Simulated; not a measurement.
# NaN3, PBE: a self-consistent calculation at fixed positions

Program: an electronic-structure code (development build), plane waves with its own PAW datasets. The cell is a known structure type with other elements put in, then strained and with its atoms displaced. It was generated, and needn't be a real material.

## Input

Lengths are in Å, energies in eV and positions fractional. Keys for the starting density, mixing and convergence are left out.

```yaml
crystal:
  lattice:
    - [3.571035, 0.0477, 0.001885]
    - [0.0477, 3.623657, -0.020931]
    - [0.001885, -0.020931, 3.652087]
  atoms:
    - { symbol: Na, position: [0.005782, 0.917846, 0.96202] }
    - { symbol: "N", position: [0.035365, 0.577766, 0.544196] }
    - { symbol: "N", position: [0.511453, 0.989683, 0.51796] }
    - { symbol: "N", position: [0.552689, 0.451408, 0.973882] }
kpoints:
  mp_grid: { grid: [5, 5, 5], shift: [0.5, 0.5, 0.0] }
magnetization:
  spin_polarized: false
scf:
  occupations: { method: fermi_dirac }
  lower_state_search: "off"
hamiltonian:
  pseudopotentials: { kind: paw }
  xc: pbe
basis:
  ecutwfc: 420
```

## Result

- Free energy: -2626.3164 eV per cell, -656.5791 eV per atom (its zero depends on the PAW datasets)
- Energy extrapolated to zero smearing: -2626.2652 eV per cell
- Valence electrons: 24
- k-points at the start of the run: 63
- Spin: not polarised

Electrons near each atom are the smooth valence density's integral over a sphere (radii in Å: Na 1.40, N 1.02). The spheres may overlap, only waves up to 11 Å⁻¹ are summed, and the values aren't ionic charges.

| Atom | Electrons |
|---|---|
| Na 1 | 8.78 |
| N 2 | 4.19 |
| N 3 | 4.14 |
| N 4 | 4.15 |

Long-wave Fourier components of the smooth valence density, as its integral over the cell times exp(-iG·r), in electrons:

| h k l | d, Å | Re | Im |
|---|---|---|---|
| 0 0 1 | 3.652 | 3.42 | 3.72 |
| 0 1 0 | 3.623 | 3.13 | 4.40 |
| 1 0 0 | 3.570 | 3.63 | 0.39 |
| 0 1 -1 | 2.587 | 3.27 | 0.26 |
| 1 1 0 | 2.577 | 3.40 | 4.64 |
| 0 1 1 | 2.557 | 1.28 | 1.29 |
| 1 0 1 | 2.554 | 3.65 | 2.52 |
| 1 0 -1 | 2.551 | 3.54 | -0.45 |
| 1 -1 0 | 2.510 | 2.11 | -5.14 |
| 1 1 -1 | 2.113 | 11.4 | 0.27 |
| 1 1 1 | 2.099 | 9.33 | 1.94 |
| 1 -1 1 | 2.077 | 10.9 | -3.12 |
| 1 -1 -1 | 2.060 | 8.87 | -4.27 |
| 0 0 2 | 1.826 | 8.73 | 1.64 |

This state isn't known to be the ground state.
